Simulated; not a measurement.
# Pt4Sr2Cd8, LDA: a self-consistent calculation at fixed positions

Program: an electronic-structure code (development build), plane waves with its own PAW datasets. The cell is strained, with displaced atoms. It was generated, and needn't be a real material.

## Input

Lengths are in Å, energies in eV and positions fractional. Keys for the starting density, mixing and convergence are left out.

```yaml
crystal:
  lattice:
    - [8.215532, -0.077063, 0.006902]
    - [-0.077063, 8.258754, -0.036305]
    - [0.003756, -0.019758, 4.414776]
  atoms:
    - { symbol: Pt, position: [0.271347, 0.289674, 0.941721] }
    - { symbol: Pt, position: [0.239985, 0.773581, 0.476621] }
    - { symbol: Pt, position: [0.711615, 0.754779, 0.027171] }
    - { symbol: Pt, position: [0.783, 0.21441, 0.504911] }
    - { symbol: Sr, position: [0.01424, 0.996128, 0.046631] }
    - { symbol: Sr, position: [0.509371, 0.482772, 0.486468] }
    - { symbol: Cd, position: [0.848859, 0.374691, 0.014261] }
    - { symbol: Cd, position: [0.090301, 0.36074, 0.529635] }
    - { symbol: Cd, position: [0.144059, 0.583473, 0.97578] }
    - { symbol: Cd, position: [0.904873, 0.639735, 0.533446] }
    - { symbol: Cd, position: [0.350197, 0.110015, 0.518817] }
    - { symbol: Cd, position: [0.601251, 0.149376, 0.003023] }
    - { symbol: Cd, position: [0.666966, 0.931068, 0.570023] }
    - { symbol: Cd, position: [0.397261, 0.847994, 0.995982] }
kpoints:
  mp_grid: { grid: [3, 2, 4], shift: [0.0, 0.5, 0.5] }
magnetization:
  spin_polarized: false
scf:
  occupations: { method: fermi_dirac }
  lower_state_search: "off"
hamiltonian:
  pseudopotentials: { kind: paw }
  xc: lda
basis:
  ecutwfc: 420
```

## Result

- Free energy: -120816.2993 eV per cell, -8629.7357 eV per atom (its zero depends on the PAW datasets)
- Energy extrapolated to zero smearing: -120816.2140 eV per cell
- Valence electrons: 252
- k-points at the start of the run: 12
- Spin: not polarised

Electrons near each atom are the smooth valence density's integral over a sphere (radii in Å: Pt 1.40, Sr 1.40, Cd 1.40). The spheres may overlap, only waves up to 11 Å⁻¹ are summed, and the values aren't ionic charges.

| Atom | Electrons |
|---|---|
| Pt 1 | 17.13 |
| Pt 2 | 16.99 |
| Pt 3 | 16.96 |
| Pt 4 | 17.14 |
| Sr 5 | 8.02 |
| Sr 6 | 8.01 |
| Cd 7 | 18.95 |
| Cd 8 | 19.04 |
| Cd 9 | 18.93 |
| Cd 10 | 18.81 |
| Cd 11 | 18.93 |
| Cd 12 | 18.95 |
| Cd 13 | 19.05 |
| Cd 14 | 18.96 |

Long-wave Fourier components of the smooth valence density, as its integral over the cell times exp(-iG·r), in electrons:

| h k l | d, Å | Re | Im |
|---|---|---|---|
| 0 1 0 | 8.257 | 2.54 | -7.75 |
| 1 0 0 | 8.214 | 1.60 | 1.01 |
| 1 -1 0 | 5.879 | -55.9 | 10.9 |
| 1 1 0 | 5.770 | -47.7 | 6.84 |
| 0 0 1 | 4.415 | 0.81 | 15.0 |
| 0 2 0 | 4.129 | -33.6 | 5.60 |
| 2 0 0 | 4.107 | -39.4 | 0.72 |
| 0 1 -1 | 3.908 | -11.7 | 2.84 |
| 1 0 1 | 3.891 | -9.09 | -0.04 |
| 1 0 -1 | 3.886 | -15.7 | 0.08 |
| 0 1 1 | 3.879 | -2.50 | 2.47 |
| 1 -2 0 | 3.717 | -0.63 | -1.41 |
| 2 -1 0 | 3.705 | -11.5 | 1.41 |
| 1 2 0 | 3.662 | 6.07 | 1.21 |

This state isn't known to be the ground state.
